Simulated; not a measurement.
# Cl4Os, PBE: a self-consistent calculation at fixed positions

Program: an electronic-structure code (development build), plane waves with its own PAW datasets. The cell matches entry 4343760 of the Crystallography Open Database, at 1.022 times its volume per atom.

## Input

Lengths are in Å, energies in eV and positions fractional. Keys for the starting density, mixing and convergence are left out.

```yaml
crystal:
  lattice:
    - [3.992825, 4.192743, 0.0]
    - [3.992825, -4.192743, 0.0]
    - [0.0, 0.0, -3.585435]
  atoms:
    - { symbol: Cl, position: [0.1894, 0.8106, 0.5] }
    - { symbol: Cl, position: [0.8106, 0.1894, 0.5] }
    - { symbol: Os, position: [0.0, 0.0, 0.0] }
    - { symbol: Cl, position: [0.2852, 0.2852, 0.0] }
    - { symbol: Cl, position: [0.7148, 0.7148, 0.0] }
kpoints:
  mp_grid: { grid: [3, 3, 5], shift: [0.0, 0.0, 0.5] }
magnetization:
  spin_polarized: false
scf:
  occupations: { method: fermi_dirac }
  lower_state_search: "off"
hamiltonian:
  pseudopotentials: { kind: paw }
  xc: pbe
basis:
  ecutwfc: 420
```

## Result

- Free energy: -15704.3066 eV per cell, -3140.8613 eV per atom (its zero depends on the PAW datasets)
- Energy extrapolated to zero smearing: -15704.2018 eV per cell
- Valence electrons: 44
- k-points at the start of the run: 12
- Spin: not polarised

Electrons near each atom are the smooth valence density's integral over a sphere (radii in Å: Cl 1.28, Os 1.40). The spheres may overlap, only waves up to 11 Å⁻¹ are summed, and the values aren't ionic charges.

| Atom | Electrons |
|---|---|
| Cl 1 | 6.25 |
| Cl 2 | 6.25 |
| Os 3 | 14.87 |
| Cl 4 | 6.21 |
| Cl 5 | 6.21 |

Long-wave Fourier components of the smooth valence density, as its integral over the cell times exp(-iG·r), in electrons:

| h k l | d, Å | Re | Im |
|---|---|---|---|
| 0 1 0 | 5.783 | 15.1 | 0.00 |
| 1 0 0 | 5.783 | 15.1 | 0.00 |
| 1 -1 0 | 4.193 | 14.3 | 0.00 |
| 1 1 0 | 3.993 | 11.9 | 0.00 |
| 0 0 1 | 3.585 | 10.4 | 0.00 |
| 0 1 1 | 3.047 | 4.97 | 0.00 |
| 0 1 -1 | 3.047 | 4.97 | 0.00 |
| 1 0 1 | 3.047 | 4.97 | 0.00 |
| 1 0 -1 | 3.047 | 4.97 | 0.00 |
| 0 2 0 | 2.891 | -1.96 | 0.00 |
| 2 0 0 | 2.891 | -1.96 | 0.00 |
| 1 -1 1 | 2.725 | 18.3 | 0.00 |
| 1 -1 -1 | 2.725 | 18.3 | 0.00 |
| 1 1 1 | 2.668 | -3.07 | 0.00 |

This state isn't known to be the ground state.
